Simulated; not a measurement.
# YLa2Al2, PBEsol: a self-consistent calculation at fixed positions

Program: an electronic-structure code (development build), plane waves with its own PAW datasets. The cell is a known structure type with other elements put in, at an estimated volume. It was generated, and needn't be a real material.

## Input

Lengths are in Å, energies in eV and positions fractional. Keys for the starting density, mixing and convergence are left out.

```yaml
crystal:
  lattice:
    - [4.56218, 0.0, 0.0]
    - [-2.28109, 3.950967, 0.0]
    - [0.0, 0.0, 7.268024]
  atoms:
    - { symbol: "Y", position: [0.0, 0.0, 0.0] }
    - { symbol: La, position: [0.3333, 0.6667, 0.2573] }
    - { symbol: La, position: [0.6667, 0.3333, 0.7427] }
    - { symbol: Al, position: [0.3333, 0.6667, 0.642] }
    - { symbol: Al, position: [0.6667, 0.3333, 0.358] }
kpoints:
  mp_grid: { grid: [5, 5, 3], shift: [0.0, 0.0, 0.0] }
magnetization:
  spin_polarized: false
scf:
  occupations: { method: fermi_dirac }
  lower_state_search: "off"
hamiltonian:
  pseudopotentials: { kind: paw }
  xc: pbesol
basis:
  ecutwfc: 420
```

## Result

- Free energy: -17163.7065 eV per cell, -3432.7413 eV per atom (its zero depends on the PAW datasets)
- Energy extrapolated to zero smearing: -17163.6500 eV per cell
- Valence electrons: 39
- k-points at the start of the run: 24
- Spin: not polarised

Electrons near each atom are the smooth valence density's integral over a sphere (radii in Å: Y 1.40, La 1.40, Al 1.40). The spheres may overlap, only waves up to 11 Å⁻¹ are summed, and the values aren't ionic charges.

| Atom | Electrons |
|---|---|
| Y 1 | 8.94 |
| La 2 | 8.55 |
| La 3 | 8.55 |
| Al 4 | 2.25 |
| Al 5 | 2.25 |

Long-wave Fourier components of the smooth valence density, as its integral over the cell times exp(-iG·r), in electrons:

| h k l | d, Å | Re | Im |
|---|---|---|---|
| 0 0 1 | 7.268 | 5.57 | 0.00 |
| 0 1 0 | 3.951 | -0.23 | 0.00 |
| 1 0 0 | 3.951 | -0.23 | 0.00 |
| 1 -1 0 | 3.951 | -0.24 | 0.00 |
| 0 0 2 | 3.634 | -4.73 | 0.00 |
| 0 1 1 | 3.471 | 14.2 | 0.00 |
| 0 1 -1 | 3.471 | -0.71 | 0.00 |
| 1 0 1 | 3.471 | -0.71 | 0.00 |
| 1 0 -1 | 3.471 | 14.2 | 0.00 |
| 1 -1 1 | 3.471 | 14.2 | 0.00 |
| 1 -1 -1 | 3.471 | -0.70 | 0.00 |
| 0 1 2 | 2.675 | 7.56 | 0.00 |
| 0 1 -2 | 2.675 | 7.89 | 0.00 |
| 1 0 2 | 2.675 | 7.89 | 0.00 |

This state isn't known to be the ground state.
